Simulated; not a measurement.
# NaZn11S12, r2SCAN: a self-consistent calculation at fixed positions

Program: an electronic-structure code (development build), plane waves with its own PAW datasets. The cell is a crystal's, with a point defect. It was generated, and needn't be a real material.

## Input

Lengths are in Å, energies in eV and positions fractional. Keys for the starting density, mixing and convergence are left out.

```yaml
crystal:
  lattice:
    - [0.0, 5.45226964, 5.45226964]
    - [5.45226964, 0.0, 5.45226964]
    - [8.17840445, 8.17840445, 0.0]
  atoms:
    - { symbol: Na, position: [0.0, 0.0, 0.0] }
    - { symbol: Zn, position: [0.0, 0.0, 0.333333333] }
    - { symbol: Zn, position: [0.0, 0.0, 0.666666667] }
    - { symbol: Zn, position: [0.0, 0.5, 0.0] }
    - { symbol: Zn, position: [0.0, 0.5, 0.333333333] }
    - { symbol: Zn, position: [0.0, 0.5, 0.666666667] }
    - { symbol: Zn, position: [0.5, 0.0, 0.0] }
    - { symbol: Zn, position: [0.5, 0.0, 0.333333333] }
    - { symbol: Zn, position: [0.5, 0.0, 0.666666667] }
    - { symbol: Zn, position: [0.5, 0.5, 0.0] }
    - { symbol: Zn, position: [0.5, 0.5, 0.333333333] }
    - { symbol: Zn, position: [0.5, 0.5, 0.666666667] }
    - { symbol: S, position: [0.125, 0.125, 0.083333333], spin: 0.25 }
    - { symbol: S, position: [0.125, 0.125, 0.416666667] }
    - { symbol: S, position: [0.125, 0.125, 0.75], spin: 0.25 }
    - { symbol: S, position: [0.125, 0.625, 0.083333333], spin: 0.25 }
    - { symbol: S, position: [0.125, 0.625, 0.416666667] }
    - { symbol: S, position: [0.125, 0.625, 0.75] }
    - { symbol: S, position: [0.625, 0.125, 0.083333333], spin: 0.25 }
    - { symbol: S, position: [0.625, 0.125, 0.416666667] }
    - { symbol: S, position: [0.625, 0.125, 0.75] }
    - { symbol: S, position: [0.625, 0.625, 0.083333333] }
    - { symbol: S, position: [0.625, 0.625, 0.416666667] }
    - { symbol: S, position: [0.625, 0.625, 0.75] }
kpoints:
  mp_grid: { grid: [3, 3, 2], shift: [0.0, 0.0, 0.0] }
magnetization:
  spin_polarized: true
scf:
  occupations: { method: fermi_dirac }
hamiltonian:
  pseudopotentials: { kind: paw }
  xc: r2scan
basis:
  ecutwfc: 500
```

## Result

- Free energy: -48962.1626 eV per cell, -2040.0901 eV per atom (its zero depends on the PAW datasets)
- Energy extrapolated to zero smearing: -48962.0625 eV per cell
- Valence electrons: 213
- k-points at the start of the run: 8
- Spin: collinear, with every site's spin moment under 0.01 μB

Electrons near each atom are the smooth valence density's integral over a sphere (radii in Å: Na 1.40, Zn 1.40, S 1.32). The spheres may overlap, only waves up to 11 Å⁻¹ are summed, and the values aren't ionic charges.

| Atom | Electrons |
|---|---|
| Na 1 | 8.92 |
| Zn 2 | 11.41 |
| Zn 3 | 11.41 |
| Zn 4 | 11.40 |
| Zn 5 | 11.41 |
| Zn 6 | 11.41 |
| Zn 7 | 11.40 |
| Zn 8 | 11.41 |
| Zn 9 | 11.41 |
| Zn 10 | 11.40 |
| Zn 11 | 11.40 |
| Zn 12 | 11.40 |
| S 13 | 5.41 |
| S 14 | 5.43 |
| S 15 | 5.43 |
| S 16 | 5.41 |
| S 17 | 5.44 |
| S 18 | 5.44 |
| S 19 | 5.41 |
| S 20 | 5.44 |
| S 21 | 5.44 |
| S 22 | 5.44 |
| S 23 | 5.44 |
| S 24 | 5.44 |

Long-wave Fourier components of the smooth valence density, as its integral over the cell times exp(-iG·r), in electrons:

| h k l | d, Å | Re | Im |
|---|---|---|---|
| 0 0 1 | 9.444 | -2.74 | -0.01 |
| 1 1 1 | 6.678 | -2.58 | 0.05 |
| 0 1 0 | 6.296 | -2.54 | -0.10 |
| 1 0 0 | 6.296 | -2.54 | -0.10 |
| 0 1 1 | 6.296 | -2.58 | -0.01 |
| 1 0 1 | 6.296 | -2.58 | -0.01 |
| 1 1 0 | 5.452 | -2.52 | -0.01 |
| 1 1 2 | 5.452 | -2.45 | 0.10 |
| 0 0 2 | 4.722 | -2.33 | -0.17 |
| 0 1 -1 | 4.581 | -2.29 | -0.05 |
| 1 0 -1 | 4.581 | -2.29 | -0.05 |
| 0 1 2 | 4.581 | -2.39 | -0.01 |
| 1 0 2 | 4.581 | -2.39 | -0.01 |
| 1 -1 0 | 3.855 | -2.04 | 0.00 |

This state isn't known to be the ground state.
